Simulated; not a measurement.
# PbPt6Li8, a composed functional: a self-consistent calculation at fixed positions

Program: an electronic-structure code (development build), plane waves with its own PAW datasets. The cell is a known structure type with other elements put in, at an estimated volume. It was generated, and needn't be a real material.

## Input

Lengths are in Å, energies in eV and positions fractional. Keys for the starting density, mixing and convergence are left out.

```yaml
crystal:
  lattice:
    - [6.084576, 0.0, 0.0]
    - [-3.042288, 5.269398, 0.0]
    - [0.0, -3.512929, 5.71904]
  atoms:
    - { symbol: Pb, position: [0.0, 0.0, 0.0] }
    - { symbol: Pt, position: [0.3975, 0.154, 0.2505] }
    - { symbol: Pt, position: [0.0965, 0.494, 0.2505] }
    - { symbol: Pt, position: [0.7565, 0.853, 0.2505] }
    - { symbol: Pt, position: [0.6025, 0.846, 0.7495] }
    - { symbol: Pt, position: [0.9035, 0.506, 0.7495] }
    - { symbol: Pt, position: [0.2435, 0.147, 0.7495] }
    - { symbol: Li, position: [0.3506, 0.7012, 0.0518] }
    - { symbol: Li, position: [0.6494, 0.2988, 0.9482] }
    - { symbol: Li, position: [0.4929, 0.5958, 0.3597] }
    - { symbol: Li, position: [0.7639, 0.2568, 0.3597] }
    - { symbol: Li, position: [0.1029, 0.8668, 0.3597] }
    - { symbol: Li, position: [0.5071, 0.4042, 0.6403] }
    - { symbol: Li, position: [0.2361, 0.7432, 0.6403] }
    - { symbol: Li, position: [0.8971, 0.1332, 0.6403] }
kpoints:
  mp_grid: { grid: [4, 4, 3], shift: [0.0, 0.0, 0.0] }
magnetization:
  spin_polarized: false
scf:
  occupations: { method: fermi_dirac }
  lower_state_search: "off"
hamiltonian:
  pseudopotentials: { kind: paw }
  xc: { exchange: rpbe, correlation: pbe }
basis:
  ecutwfc: 420
```

## Result

- Free energy: -88774.4435 eV per cell, -5918.2962 eV per atom (its zero depends on the PAW datasets)
- Energy extrapolated to zero smearing: -88774.3934 eV per cell
- Valence electrons: 146
- k-points at the start of the run: 26
- Spin: not polarised

Electrons near each atom are the smooth valence density's integral over a sphere (radii in Å: Pb 1.40, Pt 1.40, Li 1.40). The spheres may overlap, only waves up to 11 Å⁻¹ are summed, and the values aren't ionic charges.

| Atom | Electrons |
|---|---|
| Pb 1 | 13.06 |
| Pt 2 | 17.33 |
| Pt 3 | 17.34 |
| Pt 4 | 17.33 |
| Pt 5 | 17.33 |
| Pt 6 | 17.34 |
| Pt 7 | 17.33 |
| Li 8 | 3.67 |
| Li 9 | 3.67 |
| Li 10 | 4.93 |
| Li 11 | 4.93 |
| Li 12 | 4.93 |
| Li 13 | 4.93 |
| Li 14 | 4.93 |
| Li 15 | 4.93 |

Long-wave Fourier components of the smooth valence density, as its integral over the cell times exp(-iG·r), in electrons:

| h k l | d, Å | Re | Im |
|---|---|---|---|
| 0 0 1 | 5.719 | 6.14 | 0.00 |
| 0 1 -1 | 5.037 | 9.27 | 0.00 |
| 1 0 0 | 5.037 | 9.27 | 0.00 |
| 1 -1 0 | 5.037 | 9.27 | 0.00 |
| 0 1 0 | 4.490 | 12.8 | 0.00 |
| 1 0 -1 | 4.490 | 12.8 | 0.00 |
| 1 -1 1 | 4.490 | 12.8 | 0.00 |
| 0 1 -2 | 3.326 | 2.15 | 0.00 |
| 1 0 1 | 3.326 | 2.15 | 0.00 |
| 1 -1 -1 | 3.326 | 2.15 | 0.00 |
| 1 1 -1 | 3.042 | -26.9 | 0.00 |
| 1 -2 1 | 3.042 | -26.9 | 0.00 |
| 2 -1 0 | 3.042 | -26.9 | 0.00 |
| 0 1 1 | 2.876 | 7.19 | 0.00 |

This state isn't known to be the ground state.
